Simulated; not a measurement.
# ThCl6Cs2, a composed functional: a self-consistent calculation at fixed positions

Program: an electronic-structure code (development build), plane waves with its own PAW datasets. The cell is strained, with displaced atoms. It was generated, and needn't be a real material.

## Input

Lengths are in Å, energies in eV and positions fractional. Keys for the starting density, mixing and convergence are left out.

```yaml
crystal:
  lattice:
    - [7.698783, -0.01957, -0.038307]
    - [-3.86634, 6.654716, -0.105316]
    - [-0.030378, -0.113976, 5.97068]
  atoms:
    - { symbol: Th, position: [0.018072, 0.014139, 0.001681] }
    - { symbol: Cl, position: [0.178254, 0.828889, 0.257218] }
    - { symbol: Cl, position: [0.173283, 0.353005, 0.264311] }
    - { symbol: Cl, position: [0.641801, 0.828059, 0.260893] }
    - { symbol: Cl, position: [0.814928, 0.170572, 0.753739] }
    - { symbol: Cl, position: [0.368685, 0.187435, 0.752127] }
    - { symbol: Cl, position: [0.826642, 0.649775, 0.746602] }
    - { symbol: Cs, position: [0.327874, 0.665591, 0.746378] }
    - { symbol: Cs, position: [0.661913, 0.330355, 0.256834] }
kpoints:
  mp_grid: { grid: [3, 3, 3], shift: [0.0, 0.0, 0.0] }
magnetization:
  spin_polarized: false
scf:
  occupations: { method: fermi_dirac }
  lower_state_search: "off"
hamiltonian:
  pseudopotentials: { kind: paw }
  xc: { exchange: rpbe, correlation: lda }
basis:
  ecutwfc: 420
```

## Result

- Free energy: -31474.6538 eV per cell, -3497.1838 eV per atom (its zero depends on the PAW datasets)
- Energy extrapolated to zero smearing: -31474.6538 eV per cell
- Valence electrons: 72
- k-points at the start of the run: 14
- Spin: not polarised

Electrons near each atom are the smooth valence density's integral over a sphere (radii in Å: Th 1.40, Cl 1.28, Cs 1.40). The spheres may overlap, only waves up to 11 Å⁻¹ are summed, and the values aren't ionic charges.

| Atom | Electrons |
|---|---|
| Th 1 | 8.39 |
| Cl 2 | 6.26 |
| Cl 3 | 6.28 |
| Cl 4 | 6.24 |
| Cl 5 | 6.25 |
| Cl 6 | 6.26 |
| Cl 7 | 6.26 |
| Cs 8 | 6.71 |
| Cs 9 | 6.71 |

Long-wave Fourier components of the smooth valence density, as its integral over the cell times exp(-iG·r), in electrons:

| h k l | d, Å | Re | Im |
|---|---|---|---|
| 1 -1 0 | 6.676 | 4.94 | -0.35 |
| 1 0 0 | 6.645 | 4.81 | -0.76 |
| 0 1 0 | 6.641 | 5.94 | -1.00 |
| 0 0 1 | 5.967 | 6.88 | -0.06 |
| 0 1 -1 | 4.525 | 5.86 | -0.33 |
| 1 0 -1 | 4.502 | 8.42 | -0.35 |
| 1 -1 1 | 4.472 | 8.07 | -0.69 |
| 1 -1 -1 | 4.427 | 4.83 | -0.32 |
| 1 0 1 | 4.380 | 4.68 | -0.72 |
| 0 1 1 | 4.357 | 7.96 | -1.49 |
| 2 -1 0 | 3.849 | 5.61 | -0.49 |
| 1 -2 0 | 3.847 | 5.33 | 0.70 |
| 1 1 0 | 3.829 | 5.36 | 0.27 |
| 2 -2 0 | 3.338 | -11.9 | -0.74 |

This state isn't known to be the ground state.
